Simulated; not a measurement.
# Te4Nb4, PBE: a self-consistent calculation at fixed positions

Program: an electronic-structure code (development build), plane waves with its own PAW datasets. The cell is disordered. It was generated, and needn't be a real material.

## Input

Lengths are in Å, energies in eV and positions fractional. Keys for the starting density, mixing and convergence are left out.

```yaml
crystal:
  lattice:
    - [5.926971, 1.028978, -0.001995]
    - [0.320011, 4.751353, -0.04969]
    - [0.570227, -0.188173, 7.203042]
  atoms:
    - { symbol: Te, position: [0.626248, 0.378405, 0.616053] }
    - { symbol: Te, position: [0.610177, 0.669535, 0.957375] }
    - { symbol: Te, position: [0.400798, 0.931444, 0.508815] }
    - { symbol: Te, position: [0.952978, 0.939598, 0.044837] }
    - { symbol: Nb, position: [0.931241, 0.798555, 0.647176] }
    - { symbol: Nb, position: [0.882292, 0.475182, 0.276718] }
    - { symbol: Nb, position: [0.391825, 0.422599, 0.270103] }
    - { symbol: Nb, position: [0.291173, 0.224296, 0.880377] }
kpoints:
  mp_grid: { grid: [3, 4, 3], shift: [0.0, 0.0, 0.0] }
magnetization:
  spin_polarized: false
scf:
  occupations: { method: fermi_dirac }
  lower_state_search: "off"
hamiltonian:
  pseudopotentials: { kind: paw }
  xc: pbe
basis:
  ecutwfc: 420
```

## Result

- Free energy: -46123.4858 eV per cell, -5765.4357 eV per atom (its zero depends on the PAW datasets)
- Energy extrapolated to zero smearing: -46123.3165 eV per cell
- Valence electrons: 116
- k-points at the start of the run: 19
- Spin: not polarised

Electrons near each atom are the smooth valence density's integral over a sphere (radii in Å: Te 1.40, Nb 1.40). The spheres may overlap, only waves up to 11 Å⁻¹ are summed, and the values aren't ionic charges.

| Atom | Electrons |
|---|---|
| Te 1 | 14.32 |
| Te 2 | 14.23 |
| Te 3 | 14.20 |
| Te 4 | 14.17 |
| Nb 5 | 11.07 |
| Nb 6 | 11.18 |
| Nb 7 | 11.16 |
| Nb 8 | 11.11 |

Long-wave Fourier components of the smooth valence density, as its integral over the cell times exp(-iG·r), in electrons:

| h k l | d, Å | Re | Im |
|---|---|---|---|
| 0 0 1 | 7.200 | 0.72 | 4.40 |
| 1 0 0 | 5.824 | -11.3 | 8.90 |
| 1 0 1 | 4.723 | 8.42 | -4.33 |
| 0 1 0 | 4.621 | -5.74 | 5.67 |
| 1 0 -1 | 4.356 | 14.1 | 8.54 |
| 1 1 0 | 4.135 | 0.71 | -3.70 |
| 0 1 -1 | 3.980 | 5.19 | -5.55 |
| 0 1 1 | 3.804 | -0.01 | 13.7 |
| 1 1 1 | 3.608 | -1.69 | 1.24 |
| 0 0 2 | 3.600 | 13.3 | -7.17 |
| 1 1 -1 | 3.564 | -0.99 | 2.13 |
| 1 -1 0 | 3.259 | 22.3 | -20.3 |
| 1 0 2 | 3.182 | 5.16 | -7.57 |
| 1 -1 1 | 3.065 | 37.6 | 19.1 |

This state isn't known to be the ground state.
